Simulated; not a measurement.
# Cs3Cl6Sc, PBE: a self-consistent calculation at fixed positions

Program: an electronic-structure code (development build), plane waves with its own PAW datasets. The cell is strained, with displaced atoms. It was generated, and needn't be a real material.

## Input

Lengths are in Å, energies in eV and positions fractional. Keys for the starting density, mixing and convergence are left out.

```yaml
crystal:
  lattice:
    - [-0.110797, 5.627623, 5.580123]
    - [5.407786, 0.155111, 5.314215]
    - [5.686581, 5.640511, -0.123685]
  atoms:
    - { symbol: Cs, position: [0.245322, 0.246758, 0.245856] }
    - { symbol: Cs, position: [0.743646, 0.748278, 0.745002] }
    - { symbol: Cs, position: [0.493041, 0.508566, 0.498969] }
    - { symbol: Cl, position: [0.24981, 0.761245, 0.759272] }
    - { symbol: Cl, position: [0.760493, 0.229771, 0.768244] }
    - { symbol: Cl, position: [0.74651, 0.240386, 0.249996] }
    - { symbol: Cl, position: [0.240723, 0.771279, 0.228171] }
    - { symbol: Cl, position: [0.759919, 0.767959, 0.244033] }
    - { symbol: Cl, position: [0.237253, 0.232686, 0.766708] }
    - { symbol: Sc, position: [0.997434, 0.993454, 0.003564] }
kpoints:
  mp_grid: { grid: [3, 3, 3], shift: [0.5, 0.0, 0.0] }
magnetization:
  spin_polarized: false
scf:
  occupations: { method: gaussian, width: 0.0106 }
  lower_state_search: "off"
hamiltonian:
  pseudopotentials: { kind: paw }
  xc: pbe
basis:
  ecutwfc: 420
```

## Result

- Free energy: -25644.2990 eV per cell, -2564.4299 eV per atom (its zero depends on the PAW datasets)
- Energy extrapolated to zero smearing: -25644.2990 eV per cell
- Valence electrons: 80
- k-points at the start of the run: 14
- Spin: not polarised

Electrons near each atom are the smooth valence density's integral over a sphere (radii in Å: Cs 1.40, Cl 1.28, Sc 1.40). The spheres may overlap, only waves up to 11 Å⁻¹ are summed, and the values aren't ionic charges.

| Atom | Electrons |
|---|---|
| Cs 1 | 6.67 |
| Cs 2 | 6.67 |
| Cs 3 | 6.83 |
| Cl 4 | 6.23 |
| Cl 5 | 6.22 |
| Cl 6 | 6.22 |
| Cl 7 | 6.23 |
| Cl 8 | 6.24 |
| Cl 9 | 6.22 |
| Sc 10 | 9.26 |

Long-wave Fourier components of the smooth valence density, as its integral over the cell times exp(-iG·r), in electrons:

| h k l | d, Å | Re | Im |
|---|---|---|---|
| 0 0 1 | 6.569 | 5.11 | -0.27 |
| 1 0 0 | 6.553 | 3.80 | -0.15 |
| 1 1 1 | 6.379 | 5.77 | 0.25 |
| 0 1 0 | 6.145 | 6.18 | 0.68 |
| 0 1 1 | 5.590 | 14.4 | -0.61 |
| 1 0 1 | 5.553 | 14.6 | -1.11 |
| 1 1 0 | 5.497 | 14.5 | -0.27 |
| 1 0 -1 | 4.066 | 12.1 | -0.44 |
| 1 1 2 | 4.003 | 12.0 | 0.88 |
| 2 1 1 | 3.961 | 11.8 | 1.68 |
| 1 -1 0 | 3.879 | 11.6 | 0.38 |
| 0 1 -1 | 3.854 | 11.8 | 0.14 |
| 1 2 1 | 3.788 | 11.5 | 1.65 |
| 0 1 2 | 3.453 | 3.22 | 0.21 |

This state isn't known to be the ground state.
